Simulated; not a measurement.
# K2S8Ce2B2, r2SCAN: a self-consistent calculation at fixed positions

Program: an electronic-structure code (development build), plane waves with its own PAW datasets. The cell is a known structure type with other elements put in, at an estimated volume. It was generated, and needn't be a real material.

## Input

Lengths are in Å, energies in eV and positions fractional. Keys for the starting density, mixing and convergence are left out.

```yaml
crystal:
  lattice:
    - [6.410996, 0.0, 0.0]
    - [0.0, 6.480424, 0.0]
    - [-2.570166, 0.0, 8.136163]
  atoms:
    - { symbol: K, position: [0.7217, 0.25, 0.9329] }
    - { symbol: K, position: [0.2783, 0.75, 0.0671] }
    - { symbol: S, position: [0.0005, 0.9982, 0.2732] }
    - { symbol: S, position: [0.9995, 0.4982, 0.7268] }
    - { symbol: S, position: [0.9995, 0.0018, 0.7268] }
    - { symbol: S, position: [0.0005, 0.5018, 0.2732] }
    - { symbol: Ce, position: [0.76945, 0.25, 0.44972] }
    - { symbol: Ce, position: [0.23055, 0.75, 0.55028] }
    - { symbol: B, position: [0.212, 0.25, 0.3124] }
    - { symbol: B, position: [0.788, 0.75, 0.6876] }
    - { symbol: S, position: [0.4082, 0.25, 0.1634] }
    - { symbol: S, position: [0.5918, 0.75, 0.8366] }
    - { symbol: S, position: [0.3908, 0.25, 0.5621] }
    - { symbol: S, position: [0.6092, 0.75, 0.4379] }
kpoints:
  mp_grid: { grid: [3, 3, 3], shift: [0.5, 0.0, 0.0] }
magnetization:
  spin_polarized: false
scf:
  occupations: { method: fermi_dirac }
  lower_state_search: standard
hamiltonian:
  pseudopotentials: { kind: paw }
  xc: r2scan
basis:
  ecutwfc: 500
```

## Result

- Free energy: -23842.7803 eV per cell, -1703.0557 eV per atom (its zero depends on the PAW datasets)
- Energy extrapolated to zero smearing: -23842.7302 eV per cell
- Valence electrons: 96
- k-points at the start of the run: 10
- Spin: not polarised

Electrons near each atom are the smooth valence density's integral over a sphere (radii in Å: K 1.40, S 1.32, Ce 1.40, B 1.15). The spheres may overlap, only waves up to 11 Å⁻¹ are summed, and the values aren't ionic charges.

| Atom | Electrons |
|---|---|
| K 1 | 7.82 |
| K 2 | 7.82 |
| S 3 | 5.35 |
| S 4 | 5.35 |
| S 5 | 5.35 |
| S 6 | 5.35 |
| Ce 7 | 9.15 |
| Ce 8 | 9.15 |
| B 9 | 2.66 |
| B 10 | 2.66 |
| S 11 | 5.33 |
| S 12 | 5.33 |
| S 13 | 5.30 |
| S 14 | 5.30 |

Long-wave Fourier components of the smooth valence density, as its integral over the cell times exp(-iG·r), in electrons:

| h k l | d, Å | Re | Im |
|---|---|---|---|
| 0 0 1 | 8.136 | -14.1 | 0.00 |
| 1 0 0 | 6.113 | 4.47 | 0.00 |
| 1 0 -1 | 5.798 | 2.01 | 0.00 |
| 0 1 1 | 5.069 | -7.45 | 0.00 |
| 0 1 -1 | 5.069 | 7.45 | 0.00 |
| 1 1 0 | 4.447 | 13.8 | 0.00 |
| 1 -1 0 | 4.447 | -13.8 | 0.00 |
| 1 1 -1 | 4.321 | 0.66 | 0.00 |
| 1 -1 -1 | 4.321 | -0.66 | 0.00 |
| 1 0 1 | 4.304 | -10.3 | 0.00 |
| 0 0 2 | 4.068 | 3.56 | 0.00 |
| 1 0 -2 | 3.985 | 4.94 | 0.00 |
| 1 1 1 | 3.585 | 3.76 | 0.00 |
| 1 -1 1 | 3.585 | -3.76 | 0.00 |

This state isn't known to be the ground state.
